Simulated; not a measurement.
# Cr2F6, r2SCAN +U: a self-consistent calculation at fixed positions

Program: an electronic-structure code (development build), plane waves with its own PAW datasets. The cell is a known structure type with other elements put in, at an estimated volume. It was generated, and needn't be a real material.

## Input

Lengths are in Å, energies in eV and positions fractional. Keys for the starting density, mixing and convergence are left out.

```yaml
crystal:
  lattice:
    - [2.40491465, -4.43207891, 0.0]
    - [2.40491465, -1.56356051, -4.14711705]
    - [5.28644123, 0.0, 0.0]
  atoms:
    - { symbol: Cr, position: [0.0, 0.0, 0.0] }
    - { symbol: Cr, position: [0.5, 0.5, 0.5] }
    - { symbol: F, position: [0.35, 0.75, 0.75] }
    - { symbol: F, position: [0.15, 0.35, 0.75] }
    - { symbol: F, position: [0.75, 0.15, 0.75] }
    - { symbol: F, position: [0.65, 0.25, 0.25] }
    - { symbol: F, position: [0.85, 0.65, 0.25] }
    - { symbol: F, position: [0.25, 0.85, 0.25] }
kpoints:
  mp_grid: { grid: [4, 4, 4], shift: [0.0, 0.0, 0.5] }
magnetization:
  spin_polarized: true
scf:
  occupations: { method: methfessel_paxton, width: 0.2915 }
hamiltonian:
  pseudopotentials: { kind: paw }
  xc: r2scan
  hubbard:
    projectors: all-electron-ortho-atomic
    sites: [{ species: Cr, l: d, u_eff: 4.57 }]
total_charge: -2
basis:
  ecutwfc: 500
```

## Result

- Free energy: -11611.2490 eV per cell, -1451.4061 eV per atom (its zero depends on the PAW datasets)
- Energy extrapolated to zero smearing: -11611.2490 eV per cell
- Valence electrons: 72
- k-points at the start of the run: 32 (the crystal's symmetry wasn't imposed)
- Spin: collinear
- Total spin moment of the cell: about 8.0 μB

Electrons near each atom are the smooth valence density's integral over a sphere (radii in Å: Cr 1.40, F 0.96). The spheres may overlap, only waves up to 11 Å⁻¹ are summed, and the values aren't ionic charges. The spin moments are the program's own, from other spheres that don't overlap.

| Atom | Electrons | Spin moment, μB |
|---|---|---|
| Cr 1 | 14.80 | 3.07 |
| Cr 2 | 14.80 | 3.07 |
| F 3 | 6.90 | 0.04 |
| F 4 | 6.90 | 0.06 |
| F 5 | 6.90 | 0.04 |
| F 6 | 6.90 | 0.04 |
| F 7 | 6.90 | 0.06 |
| F 8 | 6.90 | 0.04 |

Long-wave Fourier components of the smooth valence density, as its integral over the cell times exp(-iG·r), in electrons:

| h k l | d, Å | Re | Im |
|---|---|---|---|
| 1 0 1 | 3.645 | 28.4 | 0.00 |
| 0 1 1 | 3.645 | 28.4 | 0.00 |
| 1 1 0 | 3.645 | 28.3 | 0.00 |
| 1 0 -1 | 2.638 | 11.0 | 0.00 |
| 0 1 -1 | 2.638 | 11.0 | 0.00 |
| 1 1 2 | 2.638 | 11.0 | 0.00 |
| 1 -1 0 | 2.521 | 3.77 | 0.00 |
| 2 1 1 | 2.521 | 3.69 | 0.00 |
| 1 2 1 | 2.521 | 3.69 | 0.00 |
| 0 1 2 | 2.264 | 0.12 | 0.00 |
| 1 0 2 | 2.264 | -0.12 | 0.00 |
| 0 0 2 | 2.206 | -11.8 | 0.00 |
| 1 -1 -1 | 2.189 | 19.0 | 0.00 |
| 1 -1 1 | 2.189 | -19.0 | 0.00 |

This state isn't known to be the ground state.
